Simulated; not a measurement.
# Cl7Mn2Rb3, a composed functional: a self-consistent calculation at fixed positions

Program: an electronic-structure code (development build), plane waves with its own PAW datasets. The cell matches entry 1541840 of the Crystallography Open Database, at 1.039 times its volume per atom.

## Input

Lengths are in Å, energies in eV and positions fractional. Keys for the starting density, mixing and convergence are left out.

```yaml
crystal:
  lattice:
    - [-2.55715436, 2.55715436, 13.2364386]
    - [2.55715436, -2.55715436, 13.2364386]
    - [2.55715436, 2.55715436, -13.2364386]
  atoms:
    - { symbol: Cl, position: [0.0, 0.0, 0.0] }
    - { symbol: Mn, position: [0.398, 0.398, 0.0] }
    - { symbol: Mn, position: [0.602, 0.602, 0.0] }
    - { symbol: Cl, position: [0.594, 0.094, 0.5] }
    - { symbol: Cl, position: [0.094, 0.594, 0.5] }
    - { symbol: Cl, position: [0.406, 0.906, 0.5] }
    - { symbol: Cl, position: [0.906, 0.406, 0.5] }
    - { symbol: Cl, position: [0.303, 0.303, 0.0] }
    - { symbol: Cl, position: [0.697, 0.697, 0.0] }
    - { symbol: Rb, position: [0.5, 0.5, 0.0] }
    - { symbol: Rb, position: [0.18, 0.18, 0.0] }
    - { symbol: Rb, position: [0.82, 0.82, 0.0] }
kpoints:
  mp_grid: { grid: [4, 4, 5], shift: [0.0, 0.0, 0.0] }
magnetization:
  spin_polarized: false
scf:
  occupations: { method: fermi_dirac }
  lower_state_search: "off"
hamiltonian:
  pseudopotentials: { kind: paw }
  xc: { exchange: b88, correlation: pbe }
basis:
  ecutwfc: 420
```

## Result

- Free energy: -25243.4854 eV per cell, -2103.6238 eV per atom (its zero depends on the PAW datasets)
- Energy extrapolated to zero smearing: -25243.1181 eV per cell
- Valence electrons: 106
- k-points at the start of the run: 27
- Spin: not polarised

Electrons near each atom are the smooth valence density's integral over a sphere (radii in Å: Cl 1.28, Mn 1.40, Rb 1.40). The spheres may overlap, only waves up to 11 Å⁻¹ are summed, and the values aren't ionic charges.

| Atom | Electrons |
|---|---|
| Cl 1 | 6.14 |
| Mn 2 | 13.98 |
| Mn 3 | 13.98 |
| Cl 4 | 6.17 |
| Cl 5 | 6.17 |
| Cl 6 | 6.17 |
| Cl 7 | 6.17 |
| Cl 8 | 6.19 |
| Cl 9 | 6.19 |
| Rb 10 | 7.50 |
| Rb 11 | 7.45 |
| Rb 12 | 7.45 |

Long-wave Fourier components of the smooth valence density, as its integral over the cell times exp(-iG·r), in electrons:

| h k l | d, Å | Re | Im |
|---|---|---|---|
| 1 1 -1 | 13.236 | 12.5 | 0.00 |
| 2 2 -2 | 6.618 | -26.5 | 0.00 |
| 0 1 0 | 5.021 | -19.2 | 0.00 |
| 0 1 -1 | 5.021 | -19.2 | 0.00 |
| 1 0 0 | 5.021 | -19.2 | 0.00 |
| 1 0 -1 | 5.021 | -19.2 | 0.00 |
| 1 2 -2 | 4.425 | 4.97 | 0.00 |
| 1 2 -1 | 4.425 | 4.97 | 0.00 |
| 2 1 -2 | 4.425 | 4.97 | 0.00 |
| 2 1 -1 | 4.425 | 4.97 | 0.00 |
| 3 3 -3 | 4.412 | -11.5 | 0.00 |
| 2 3 -3 | 3.678 | 21.6 | 0.00 |
| 2 3 -2 | 3.678 | 21.6 | 0.00 |
| 3 2 -3 | 3.678 | 21.6 | 0.00 |

This state isn't known to be the ground state.
